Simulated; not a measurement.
# Bi2Ag2K3, PBE with spin-orbit coupling: a self-consistent calculation at fixed positions

Program: an electronic-structure code (development build), plane waves with its own PAW datasets. The cell is a crystal's, with a point defect. It was generated, and needn't be a real material.

## Input

Lengths are in Å, energies in eV and positions fractional. Keys for the starting density, mixing and convergence are left out.

```yaml
crystal:
  lattice:
    - [5.430852, 4.290673, 0.076161]
    - [5.279931, -4.100491, -0.103]
    - [0.016089, -0.135333, -6.339321]
  atoms:
    - { symbol: Bi, position: [0.198688, 0.78187, 0.72436] }
    - { symbol: Bi, position: [0.776633, 0.224783, 0.221386] }
    - { symbol: Ag, position: [0.486417, 0.50222, 0.013079] }
    - { symbol: Ag, position: [0.47752, 0.49277, 0.522845] }
    - { symbol: K, position: [0.668302, 0.018369, 0.743788] }
    - { symbol: K, position: [0.939704, 0.682467, 0.236569] }
    - { symbol: K, position: [0.037007, 0.327922, 0.71929] }
kpoints:
  mp_grid: { grid: [3, 3, 3], shift: [0.5, 0.0, 0.0] }
magnetization:
  noncollinear: true
  spin_orbit: true
scf:
  occupations: { method: fermi_dirac }
hamiltonian:
  pseudopotentials: { kind: paw_fr }
  xc: pbe
basis:
  ecutwfc: 420
```

## Result

- Free energy: -44677.0944 eV per cell, -6382.4421 eV per atom (its zero depends on the PAW datasets)
- Energy extrapolated to zero smearing: -44677.0095 eV per cell
- Valence electrons: 95
- k-points at the start of the run: 14
- Spin: spinor wavefunctions, with every site's spin moment under 0.01 μB

Electrons near each atom are the smooth valence density's integral over a sphere (radii in Å: Bi 1.40, Ag 1.40, K 1.40). The spheres may overlap, only waves up to 11 Å⁻¹ are summed, and the values aren't ionic charges.

| Atom | Electrons |
|---|---|
| Bi 1 | 12.94 |
| Bi 2 | 12.95 |
| Ag 3 | 17.99 |
| Ag 4 | 17.96 |
| K 5 | 7.83 |
| K 6 | 7.83 |
| K 7 | 7.83 |

Long-wave Fourier components of the smooth valence density, as its integral over the cell times exp(-iG·r), in electrons:

| h k l | d, Å | Re | Im |
|---|---|---|---|
| 1 0 0 | 6.718 | -17.4 | 4.28 |
| 0 1 0 | 6.487 | -29.1 | -1.32 |
| 0 0 1 | 6.335 | -0.75 | 8.46 |
| 1 1 0 | 5.353 | 44.3 | 11.8 |
| 1 0 -1 | 4.680 | -21.0 | 7.21 |
| 0 1 1 | 4.618 | -9.17 | 4.58 |
| 1 0 1 | 4.540 | 18.6 | 2.47 |
| 0 1 -1 | 4.451 | 8.81 | -6.73 |
| 1 -1 0 | 4.191 | 5.31 | 5.93 |
| 1 1 1 | 4.101 | 2.50 | -2.01 |
| 1 1 -1 | 4.076 | -0.45 | 0.23 |
| 1 -1 -1 | 3.566 | 8.56 | 2.54 |
| 1 -1 1 | 3.428 | -8.01 | -3.31 |
| 2 0 0 | 3.359 | 17.1 | 0.30 |

This state isn't known to be the ground state.
